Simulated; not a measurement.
# O4Na2Mn2, PBE: a self-consistent calculation at fixed positions

Program: an electronic-structure code (development build), plane waves with its own PAW datasets. The cell is strained, with displaced atoms. It was generated, and needn't be a real material.

## Input

Lengths are in Å, energies in eV and positions fractional. Keys for the starting density, mixing and convergence are left out.

```yaml
crystal:
  lattice:
    - [2.925525, -0.003993, -0.014061]
    - [-0.008851, 6.499054, -0.009006]
    - [-0.023534, -0.006799, 4.915196]
  atoms:
    - { symbol: O, position: [0.281839, 0.179931, 0.742318] }
    - { symbol: O, position: [0.748336, 0.840815, 0.259404] }
    - { symbol: Na, position: [0.253701, 0.129079, 0.255815] }
    - { symbol: Na, position: [0.740283, 0.871925, 0.771441] }
    - { symbol: O, position: [0.265596, 0.601347, 0.733284] }
    - { symbol: O, position: [0.776119, 0.436046, 0.251028] }
    - { symbol: Mn, position: [0.258528, 0.623294, 0.270955] }
    - { symbol: Mn, position: [0.746733, 0.387112, 0.726438] }
kpoints:
  mp_grid: { grid: [6, 3, 4], shift: [0.0, 0.5, 0.0] }
magnetization:
  spin_polarized: false
scf:
  occupations: { method: fermi_dirac }
  lower_state_search: "off"
hamiltonian:
  pseudopotentials: { kind: paw }
  xc: pbe
basis:
  ecutwfc: 420
```

## Result

- Free energy: -13040.1255 eV per cell, -1630.0157 eV per atom (its zero depends on the PAW datasets)
- Energy extrapolated to zero smearing: -13039.9142 eV per cell
- Valence electrons: 72
- k-points at the start of the run: 38
- Spin: not polarised

Electrons near each atom are the smooth valence density's integral over a sphere (radii in Å: O 0.95, Na 1.40, Mn 1.40). The spheres may overlap, only waves up to 11 Å⁻¹ are summed, and the values aren't ionic charges.

| Atom | Electrons |
|---|---|
| O 1 | 5.61 |
| O 2 | 5.60 |
| Na 3 | 8.41 |
| Na 4 | 8.46 |
| O 5 | 5.60 |
| O 6 | 5.64 |
| Mn 7 | 14.95 |
| Mn 8 | 14.75 |

Long-wave Fourier components of the smooth valence density, as the integral over the cell of the density times exp(-iG·r), in electrons:

| h k l | d, Å | Re | Im |
|---|---|---|---|
| 0 1 0 | 6.499 | -12.9 | 1.45 |
| 0 0 1 | 4.915 | -4.00 | -0.10 |
| 0 1 -1 | 3.925 | -6.03 | 1.12 |
| 0 1 1 | 3.915 | 12.2 | 0.12 |
| 0 2 0 | 3.249 | 0.84 | -0.54 |
| 1 0 0 | 2.925 | -1.96 | 0.08 |
| 0 2 -1 | 2.714 | 17.5 | 2.58 |
| 0 2 1 | 2.707 | -17.8 | -0.01 |
| 1 -1 0 | 2.670 | -1.11 | -0.14 |
| 1 1 0 | 2.665 | 0.06 | -0.54 |
| 1 0 -1 | 2.525 | 15.1 | 2.95 |
| 1 0 1 | 2.503 | -14.8 | -0.45 |
| 0 0 2 | 2.458 | -44.3 | 1.12 |
| 1 -1 -1 | 2.354 | -0.77 | 0.59 |

This state isn't known to be the ground state. Spin polarisation was switched off, and a magnetic state may lie much lower.
